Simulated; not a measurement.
# P2SrOs2, PBE with spin-orbit coupling: a self-consistent calculation at fixed positions

Program: an electronic-structure code (development build), plane waves with its own PAW datasets. The cell is a known structure type with other elements put in, at an estimated volume. It was generated, and needn't be a real material.

## Input

Lengths are in Å, energies in eV and positions fractional. Keys for the starting density, mixing and convergence are left out.

```yaml
crystal:
  lattice:
    - [0.0, 3.883613, 0.0]
    - [3.883613, 0.0, 0.0]
    - [1.941806, 1.941806, -5.942112]
  atoms:
    - { symbol: P, position: [0.3525, 0.3525, 0.295] }
    - { symbol: P, position: [0.6475, 0.6475, 0.705] }
    - { symbol: Sr, position: [0.0, 0.0, 0.0] }
    - { symbol: Os, position: [0.75, 0.25, 0.5], spin: 2, spin_axis: [0.29664, 0.29664, -0.90775] }
    - { symbol: Os, position: [0.25, 0.75, 0.5], spin: -2, spin_axis: [0.29664, 0.29664, -0.90775] }
kpoints:
  mp_grid: { grid: [5, 5, 3], shift: [0.5, 0.5, 0.5] }
magnetization:
  noncollinear: true
  spin_orbit: true
scf:
  occupations: { method: cold, width: 0.0172 }
hamiltonian:
  pseudopotentials: { kind: paw_fr }
  xc: pbe
basis:
  ecutwfc: 420
```

## Result

- Free energy: -27886.6078 eV per cell, -5577.3216 eV per atom (its zero depends on the PAW datasets)
- Energy extrapolated to zero smearing: -27886.6078 eV per cell
- Valence electrons: 52
- k-points at the start of the run: 45
- Spin: spinor wavefunctions, with every site's spin moment under 0.01 μB

Electrons near each atom are the smooth valence density's integral over a sphere (radii in Å: P 1.39, Sr 1.40, Os 1.40). The spheres may overlap, only waves up to 11 Å⁻¹ are summed, and the values aren't ionic charges.

| Atom | Electrons |
|---|---|
| P 1 | 5.53 |
| P 2 | 5.53 |
| Sr 3 | 8.06 |
| Os 4 | 15.47 |
| Os 5 | 15.47 |

Long-wave Fourier components of the smooth valence density, as its integral over the cell times exp(-iG·r), in electrons:

| h k l | d, Å | Re | Im |
|---|---|---|---|
| 0 0 1 | 5.942 | -21.8 | 0.00 |
| 0 1 0 | 3.692 | 2.61 | 0.00 |
| 1 0 0 | 3.692 | 2.61 | 0.00 |
| 0 1 1 | 3.692 | 2.61 | 0.00 |
| 1 0 1 | 3.692 | 2.61 | 0.00 |
| 0 0 2 | 2.971 | 19.5 | 0.00 |
| 0 1 -1 | 2.773 | 6.89 | 0.00 |
| 1 0 -1 | 2.773 | 6.89 | 0.00 |
| 0 1 2 | 2.773 | 6.89 | 0.00 |
| 1 0 2 | 2.773 | 6.89 | 0.00 |
| 1 -1 0 | 2.746 | -9.46 | 0.00 |
| 1 1 1 | 2.746 | -9.46 | 0.00 |
| 1 1 0 | 2.493 | 17.7 | 0.00 |
| 1 -1 1 | 2.493 | 17.7 | 0.00 |

This state isn't known to be the ground state.
